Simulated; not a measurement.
# Si4O8H4, r2SCAN: a self-consistent calculation at fixed positions

Program: an electronic-structure code (development build), plane waves with its own PAW datasets. The cell is a known structure type with other elements put in, then strained and with its atoms displaced. It was generated, and needn't be a real material.

## Input

Lengths are in Å, energies in eV and positions fractional. Keys for the starting density, mixing and convergence are left out.

```yaml
crystal:
  lattice:
    - [9.416634, 0.009977, 0.001828]
    - [0.00303, 2.854605, -0.003412]
    - [0.000845, -0.005189, 4.348513]
  atoms:
    - { symbol: Si, position: [0.339842, 0.245799, 0.563213] }
    - { symbol: Si, position: [0.151894, 0.77773, 0.049369] }
    - { symbol: Si, position: [0.853684, 0.245838, 0.971512] }
    - { symbol: Si, position: [0.647206, 0.706847, 0.443901] }
    - { symbol: O, position: [0.195688, 0.246817, 0.293493] }
    - { symbol: O, position: [0.317824, 0.733626, 0.80516] }
    - { symbol: O, position: [0.692762, 0.205307, 0.187424] }
    - { symbol: O, position: [0.808921, 0.728478, 0.707318] }
    - { symbol: O, position: [0.447105, 0.743714, 0.282346] }
    - { symbol: O, position: [0.06246, 0.19958, 0.788252] }
    - { symbol: O, position: [0.955305, 0.70531, 0.208582] }
    - { symbol: O, position: [0.569077, 0.262891, 0.716641] }
    - { symbol: H, position: [0.413026, 0.751724, 0.08894] }
    - { symbol: H, position: [0.087998, 0.239593, 0.580107] }
    - { symbol: H, position: [0.933853, 0.714916, 0.399338] }
    - { symbol: H, position: [0.582679, 0.213478, 0.897003] }
kpoints:
  mp_grid: { grid: [2, 6, 4], shift: [0.0, 0.0, 0.0] }
magnetization:
  spin_polarized: false
scf:
  occupations: { method: fermi_dirac, width: 0.0323 }
  lower_state_search: "off"
hamiltonian:
  pseudopotentials: { kind: paw }
  xc: r2scan
basis:
  ecutwfc: 500
```

## Result

- Free energy: -7161.1457 eV per cell, -447.5716 eV per atom (its zero depends on the PAW datasets)
- Energy extrapolated to zero smearing: -7161.1373 eV per cell
- Valence electrons: 68
- k-points at the start of the run: 28
- Spin: not polarised

Electrons near each atom are the smooth valence density's integral over a sphere (radii in Å: Si 1.40, O 0.95, H 0.66). The spheres may overlap, only waves up to 11 Å⁻¹ are summed, and the values aren't ionic charges.

| Atom | Electrons |
|---|---|
| Si 1 | 4.88 |
| Si 2 | 4.95 |
| Si 3 | 4.73 |
| Si 4 | 4.59 |
| O 5 | 5.96 |
| O 6 | 5.96 |
| O 7 | 5.93 |
| O 8 | 5.86 |
| O 9 | 6.01 |
| O 10 | 6.02 |
| O 11 | 6.11 |
| O 12 | 6.13 |
| H 13 | 1.29 |
| H 14 | 1.14 |
| H 15 | 1.41 |
| H 16 | 1.61 |

Long-wave Fourier components of the smooth valence density, as its integral over the cell times exp(-iG·r), in electrons:

| h k l | d, Å | Re | Im |
|---|---|---|---|
| 1 0 0 | 9.417 | -0.04 | -0.34 |
| 2 0 0 | 4.708 | -0.95 | -1.03 |
| 0 0 1 | 4.348 | 1.56 | -0.03 |
| 1 0 1 | 3.949 | 3.34 | -0.16 |
| 1 0 -1 | 3.947 | 4.57 | 0.60 |
| 2 0 1 | 3.195 | -0.36 | -0.65 |
| 2 0 -1 | 3.194 | 0.25 | 0.99 |
| 3 0 0 | 3.139 | 1.65 | -0.46 |
| 0 1 0 | 2.855 | -0.09 | 0.04 |
| 1 1 0 | 2.733 | 0.39 | -0.38 |
| 1 -1 0 | 2.730 | -0.12 | -0.10 |
| 3 0 1 | 2.546 | 4.34 | -0.36 |
| 3 0 -1 | 2.545 | 3.94 | -0.72 |
| 2 1 0 | 2.443 | -20.5 | -1.13 |

This state isn't known to be the ground state.
